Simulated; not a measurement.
# O3YCr, HSE06: a self-consistent calculation at fixed positions

Program: an electronic-structure code (development build), plane waves with its own PAW datasets. The cell is a known structure type with other elements put in, at an estimated volume. It was generated, and needn't be a real material.

## Input

Lengths are in Å, energies in eV and positions fractional. Keys for the starting density, mixing and convergence are left out.

```yaml
crystal:
  lattice:
    - [3.772392, 0.0, 0.0]
    - [0.0, 3.772392, 0.0]
    - [0.0, 0.0, 3.772392]
  atoms:
    - { symbol: O, position: [0.5, 0.5, 0.0] }
    - { symbol: O, position: [0.0, 0.5, 0.5] }
    - { symbol: O, position: [0.5, 0.0, 0.5] }
    - { symbol: "Y", position: [0.0, 0.0, 0.0] }
    - { symbol: Cr, position: [0.5, 0.5, 0.5] }
kpoints:
  mp_grid: { grid: [3, 3, 3], shift: [0, 0, 0] }
magnetization:
  spin_polarized: false
scf:
  occupations: { method: methfessel_paxton, width: 0.0145 }
hamiltonian:
  pseudopotentials: { kind: paw }
  xc: hse06
basis:
  ecutwfc: 420
```

## Result

The hybrid ran on the mesh above. Its free energy and density were then corrected to a 5×5×5 mesh, by adding the change that a PBE run showed between the two meshes.

- Free energy: -8932.5556 eV per cell, -1786.5111 eV per atom (its zero depends on the PAW datasets)
- Valence electrons: 43
- k-points at the start of the run: 4
- Spin: not polarised

Electrons near each atom are the smooth valence density's integral over a sphere (radii in Å: O 0.95, Y 1.40, Cr 1.40). The spheres may overlap, only waves up to 11 Å⁻¹ are summed, and the values aren't ionic charges.

| Atom | Electrons |
|---|---|
| O 1 | 5.81 |
| O 2 | 5.81 |
| O 3 | 5.81 |
| Y 4 | 8.55 |
| Cr 5 | 15.21 |

Long-wave Fourier components of the smooth valence density, as its integral over the cell times exp(-iG·r), in electrons:

| h k l | d, Å | Re | Im |
|---|---|---|---|
| 0 0 1 | 3.772 | -9.25 | 0.00 |
| 0 1 0 | 3.772 | -9.25 | 0.00 |
| 1 0 0 | 3.772 | -9.25 | 0.00 |
| 0 1 1 | 2.667 | 8.87 | 0.00 |
| 0 1 -1 | 2.667 | 8.87 | 0.00 |
| 1 0 1 | 2.667 | 8.87 | 0.00 |
| 1 0 -1 | 2.667 | 8.87 | 0.00 |
| 1 1 0 | 2.667 | 8.87 | 0.00 |
| 1 -1 0 | 2.667 | 8.87 | 0.00 |
| 1 1 1 | 2.178 | 6.37 | 0.00 |
| 1 1 -1 | 2.178 | 6.37 | 0.00 |
| 1 -1 1 | 2.178 | 6.37 | 0.00 |
| 1 -1 -1 | 2.178 | 6.37 | 0.00 |
| 0 0 2 | 1.886 | 16.9 | 0.00 |

A later search on this cell and these settings reached a state 185 meV per atom lower, so the state above isn't the ground state.
